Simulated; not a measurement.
# F6TaCs2, a composed functional: a self-consistent calculation at fixed positions

Program: an electronic-structure code (development build), plane waves with its own PAW datasets. The cell is a known structure type with other elements put in, at an estimated volume. It was generated, and needn't be a real material.

## Input

Lengths are in Å, energies in eV and positions fractional. Keys for the starting density, mixing and convergence are left out.

```yaml
crystal:
  lattice:
    - [0.0, 4.596873, 4.596873]
    - [4.596873, 0.0, 4.596873]
    - [4.596873, 4.596873, 0.0]
  atoms:
    - { symbol: F, position: [0.808, 0.192, 0.192] }
    - { symbol: F, position: [0.192, 0.808, 0.192] }
    - { symbol: F, position: [0.192, 0.808, 0.808] }
    - { symbol: F, position: [0.808, 0.192, 0.808] }
    - { symbol: F, position: [0.192, 0.192, 0.808] }
    - { symbol: F, position: [0.808, 0.808, 0.192] }
    - { symbol: Ta, position: [0.0, 0.0, 0.0] }
    - { symbol: Cs, position: [0.25, 0.25, 0.25] }
    - { symbol: Cs, position: [0.75, 0.75, 0.75] }
kpoints:
  mp_grid: { grid: [2, 2, 2], shift: [0, 0, 0] }
magnetization:
  spin_polarized: false
scf:
  occupations: { method: fermi_dirac }
hamiltonian:
  pseudopotentials: { kind: paw }
  xc: { exchange: pbe, correlation: pbe, exx: { coeff: 0.145 } }
basis:
  ecutwfc: 420
```

## Result

The hybrid ran on the mesh above. Its free energy and density were then corrected to a 4×4×4 mesh, by adding the change that a PBE run showed between the two meshes.

- Free energy: -26132.3938 eV per cell, -2903.5993 eV per atom (its zero depends on the PAW datasets)
- Valence electrons: 73
- k-points at the start of the run: 3
- Spin: not polarised

Electrons near each atom are the smooth valence density's integral over a sphere (radii in Å: F 0.96, Ta 1.40, Cs 1.40). The spheres may overlap, only waves up to 11 Å⁻¹ are summed, and the values aren't ionic charges.

| Atom | Electrons |
|---|---|
| F 1 | 6.89 |
| F 2 | 6.89 |
| F 3 | 6.89 |
| F 4 | 6.89 |
| F 5 | 6.89 |
| F 6 | 6.89 |
| Ta 7 | 14.51 |
| Cs 8 | 6.69 |
| Cs 9 | 6.69 |

Long-wave Fourier components of the smooth valence density, as its integral over the cell times exp(-iG·r), in electrons:

| h k l | d, Å | Re | Im |
|---|---|---|---|
| 0 0 1 | 5.308 | 23.8 | 0.00 |
| 0 1 0 | 5.308 | 23.8 | 0.00 |
| 1 0 0 | 5.308 | 23.8 | 0.00 |
| 1 1 1 | 5.308 | 23.8 | 0.00 |
| 0 1 1 | 4.597 | 14.4 | 0.00 |
| 1 0 1 | 4.597 | 14.4 | 0.00 |
| 1 1 0 | 4.597 | 14.4 | 0.00 |
| 1 2 1 | 3.251 | 8.36 | 0.00 |
| 2 1 1 | 3.251 | 8.36 | 0.00 |
| 0 1 -1 | 3.251 | 8.36 | 0.00 |
| 1 0 -1 | 3.251 | 8.36 | 0.00 |
| 1 1 2 | 3.251 | 8.36 | 0.00 |
| 1 -1 0 | 3.251 | 8.36 | 0.00 |
| 0 1 2 | 2.772 | 4.10 | 0.00 |

This state isn't known to be the ground state.
